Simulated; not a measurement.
# Co2O2Cl2, PBE +U: a self-consistent calculation at fixed positions

Program: an electronic-structure code (development build), plane waves with its own PAW datasets. The cell is a known structure type with other elements put in, at an estimated volume. It was generated, and needn't be a real material.

## Input

Lengths are in Å, energies in eV and positions fractional. Keys for the starting density, mixing and convergence are left out.

```yaml
crystal:
  lattice:
    - [3.443891, 0.0, 0.0]
    - [0.0, 3.434378, 0.0]
    - [0.0, 0.0, 7.296864]
  atoms:
    - { symbol: Co, position: [0.0, 0.5, 0.07], spin: 3, spin_axis: [0.44721, 0.0, 0.89443] }
    - { symbol: Co, position: [0.5, 0.0, 0.93], spin: 3, spin_axis: [0.44721, 0.0, -0.89443] }
    - { symbol: O, position: [0.0, 0.0, 0.94] }
    - { symbol: O, position: [0.5, 0.5, 0.06] }
    - { symbol: Cl, position: [0.0, 0.0, 0.3] }
    - { symbol: Cl, position: [0.5, 0.5, 0.7] }
kpoints:
  mp_grid: { grid: [5, 5, 3], shift: [0.5, 0.0, 0.5] }
magnetization:
  noncollinear: true
  spin_orbit: false
scf:
  occupations: { method: fermi_dirac }
hamiltonian:
  pseudopotentials: { kind: paw }
  xc: pbe
  hubbard:
    projectors: all-electron-ortho-atomic
    sites: [{ species: Co, l: d, u_eff: 1.11 }]
basis:
  ecutwfc: 420
```

## Result

- Free energy: -13541.9715 eV per cell, -2256.9952 eV per atom (its zero depends on the PAW datasets)
- Energy extrapolated to zero smearing: -13541.9167 eV per cell
- Valence electrons: 60
- k-points at the start of the run: 22
- Spin: spinor wavefunctions
- Total spin moment of the cell: about (0.0, 0.0, 0.0) μB

Electrons near each atom are the smooth valence density's integral over a sphere (radii in Å: Co 1.39, O 0.95, Cl 1.28). The spheres may overlap, only waves up to 11 Å⁻¹ are summed, and the values aren't ionic charges. The spin moments are the program's own, under a smooth weight round each atom that overlaps its neighbours', so an atom can show some of a neighbour's spin and they needn't add up to the total.

| Atom | Electrons | Spin moment (x, y, z), μB |
|---|---|---|
| Co 1 | 18.24 | 0.00, 0.00, 1.01 |
| Co 2 | 18.24 | 0.00, 0.00, -1.01 |
| O 3 | 5.87 | 0.00, 0.00, -0.25 |
| O 4 | 5.87 | 0.00, 0.00, 0.25 |
| Cl 5 | 6.18 | 0.00, 0.00, 0.04 |
| Cl 6 | 6.18 | 0.00, 0.00, -0.04 |

Eigenvalues of the Hubbard occupation matrices (spin and orbital together):

- Co 1 3d: 0.31 0.34 0.47 0.67 0.83 0.90 0.96 0.97 0.98 0.99
- Co 2 3d: 0.31 0.34 0.47 0.67 0.83 0.90 0.96 0.97 0.98 0.99

Long-wave Fourier components of the smooth valence density, as its integral over the cell times exp(-iG·r), in electrons:

| h k l | d, Å | Re | Im |
|---|---|---|---|
| 0 0 1 | 7.297 | 35.4 | 0.00 |
| 0 0 2 | 3.648 | 17.2 | 0.00 |
| 1 0 1 | 3.114 | 0.00 | -14.4 |
| 1 0 -1 | 3.114 | 0.00 | 14.4 |
| 0 1 1 | 3.107 | 0.00 | 7.09 |
| 0 1 -1 | 3.107 | 0.00 | -7.09 |
| 1 0 2 | 2.504 | 0.00 | -9.28 |
| 1 0 -2 | 2.504 | 0.00 | 9.28 |
| 0 1 2 | 2.501 | 0.00 | 25.6 |
| 0 1 -2 | 2.501 | 0.00 | -25.6 |
| 0 0 3 | 2.432 | 12.5 | 0.00 |
| 1 1 0 | 2.432 | -9.89 | 0.00 |
| 1 -1 0 | 2.432 | -9.89 | 0.00 |
| 1 1 1 | 2.307 | -14.0 | 0.00 |

This state isn't known to be the ground state.
